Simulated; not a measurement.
# Ge2P2Sr, Hartree-Fock: a self-consistent calculation at fixed positions

Program: an electronic-structure code (development build), plane waves with its own PAW datasets. The cell is a known structure type with other elements put in, then strained and with its atoms displaced. It was generated, and needn't be a real material.

## Input

Lengths are in Å, energies in eV and positions fractional. Keys for the starting density, mixing and convergence are left out.

```yaml
crystal:
  lattice:
    - [1.936207, 3.539096, 0.042768]
    - [-1.935701, 3.538804, 0.054655]
    - [-0.025359, -2.240099, 8.482468]
  atoms:
    - { symbol: Ge, position: [0.012946, 0.019509, 0.02725] }
    - { symbol: Ge, position: [0.574085, 0.617429, 0.779368] }
    - { symbol: P, position: [0.415011, 0.427271, 0.164322] }
    - { symbol: P, position: [0.244649, 0.122767, 0.624264] }
    - { symbol: Sr, position: [0.745989, 0.8443, 0.395471] }
kpoints:
  mp_grid: { grid: [4, 4, 1], shift: [0, 0, 0] }
magnetization:
  spin_polarized: false
scf:
  occupations: { method: fermi_dirac }
hamiltonian:
  pseudopotentials: { kind: paw }
  xc: hf
basis:
  ecutwfc: 420
```

## Result

The hybrid ran on the mesh above. Its free energy and density were then corrected to a 5×5×2 mesh, by adding the change that a PBE run showed between the two meshes.

- Free energy: -13500.5490 eV per cell, -2700.1098 eV per atom (its zero depends on the PAW datasets)
- Valence electrons: 48
- k-points at the start of the run: 10
- Spin: not polarised

Electrons near each atom are the smooth valence density's integral over a sphere (radii in Å: Ge 1.40, P 1.39, Sr 1.40). The spheres may overlap, only waves up to 11 Å⁻¹ are summed, and the values aren't ionic charges.

| Atom | Electrons |
|---|---|
| Ge 1 | 12.64 |
| Ge 2 | 12.58 |
| P 3 | 4.66 |
| P 4 | 4.64 |
| Sr 5 | 8.06 |

Long-wave Fourier components of the smooth valence density, as its integral over the cell times exp(-iG·r), in electrons:

| h k l | d, Å | Re | Im |
|---|---|---|---|
| 0 0 1 | 8.512 | 7.55 | 4.69 |
| 0 0 2 | 4.256 | 0.35 | 0.74 |
| 1 1 -1 | 3.491 | 2.21 | -6.22 |
| 1 1 0 | 3.434 | 9.10 | -8.68 |
| 0 1 0 | 3.375 | 5.13 | 7.22 |
| 1 0 0 | 3.371 | -1.01 | 5.47 |
| 1 0 -1 | 3.276 | 8.26 | 5.68 |
| 0 1 -1 | 3.267 | 7.96 | 5.13 |
| 1 1 -2 | 3.059 | 3.97 | 11.6 |
| 0 1 1 | 3.022 | 0.18 | -10.2 |
| 1 0 1 | 3.009 | 6.04 | -11.2 |
| 1 1 1 | 2.947 | 26.3 | -1.36 |
| 0 0 3 | 2.837 | 4.37 | -15.0 |
| 1 0 -2 | 2.818 | 25.2 | 1.84 |

This state isn't known to be the ground state.
